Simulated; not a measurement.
# Tl3Er3Pd3, a composed functional: a self-consistent calculation at fixed positions

Program: an electronic-structure code (development build), plane waves with its own PAW datasets. The cell is strained, with displaced atoms. It was generated, and needn't be a real material.

## Input

Lengths are in Å, energies in eV and positions fractional. Keys for the starting density, mixing and convergence are left out.

```yaml
crystal:
  lattice:
    - [7.920723, -0.001865, 0.097438]
    - [-3.961977, 6.845823, -0.120596]
    - [0.046713, -0.039789, 3.807954]
  atoms:
    - { symbol: Tl, position: [0.240079, 0.986758, 0.005506] }
    - { symbol: Tl, position: [0.779673, 0.754884, 0.036866] }
    - { symbol: Tl, position: [0.006633, 0.259708, 0.111372] }
    - { symbol: Er, position: [0.544335, 0.945569, 0.506538] }
    - { symbol: Er, position: [0.401793, 0.383727, 0.38736] }
    - { symbol: Er, position: [0.003121, 0.579391, 0.521511] }
    - { symbol: Pd, position: [0.369069, 0.684007, 0.007801] }
    - { symbol: Pd, position: [0.692465, 0.347977, 0.946401] }
    - { symbol: Pd, position: [0.033883, 0.027266, 0.496217] }
kpoints:
  mp_grid: { grid: [3, 3, 5], shift: [0.5, 0.5, 0.0] }
magnetization:
  spin_polarized: false
scf:
  occupations: { method: fermi_dirac, width: 0.0822 }
  lower_state_search: "off"
hamiltonian:
  pseudopotentials: { kind: paw }
  xc: { exchange: rpw86, correlation: pbe }
basis:
  ecutwfc: 420
```

## Result

- Free energy: -92096.8671 eV per cell, -10232.9852 eV per atom (its zero depends on the PAW datasets)
- Energy extrapolated to zero smearing: -92096.1901 eV per cell
- Valence electrons: 159
- k-points at the start of the run: 23
- Spin: not polarised

Electrons near each atom are the smooth valence density's integral over a sphere (radii in Å: Tl 1.40, Er 1.40, Pd 1.40). The spheres may overlap, only waves up to 11 Å⁻¹ are summed, and the values aren't ionic charges.

| Atom | Electrons |
|---|---|
| Tl 1 | 11.52 |
| Tl 2 | 11.41 |
| Tl 3 | 11.50 |
| Er 4 | 20.09 |
| Er 5 | 20.04 |
| Er 6 | 20.04 |
| Pd 7 | 17.40 |
| Pd 8 | 17.27 |
| Pd 9 | 17.55 |

Long-wave Fourier components of the smooth valence density, as its integral over the cell times exp(-iG·r), in electrons:

| h k l | d, Å | Re | Im |
|---|---|---|---|
| 1 -1 0 | 6.855 | -2.69 | -0.85 |
| 1 0 0 | 6.854 | -2.31 | -7.22 |
| 0 1 0 | 6.844 | -2.57 | 2.69 |
| 2 -1 0 | 3.959 | 15.1 | -23.4 |
| 1 -2 0 | 3.953 | 19.4 | 24.2 |
| 1 1 0 | 3.953 | 3.49 | -5.25 |
| 0 0 1 | 3.807 | -9.15 | -12.2 |
| 2 -2 0 | 3.427 | 20.4 | -6.43 |
| 2 0 0 | 3.427 | 28.0 | 6.15 |
| 0 2 0 | 3.422 | 13.6 | 13.4 |
| 1 -1 1 | 3.374 | 5.23 | -17.9 |
| 0 1 -1 | 3.357 | -2.09 | -2.23 |
| 1 0 1 | 3.343 | -17.5 | 9.97 |
| 1 0 -1 | 3.313 | 0.82 | 3.82 |

This state isn't known to be the ground state.
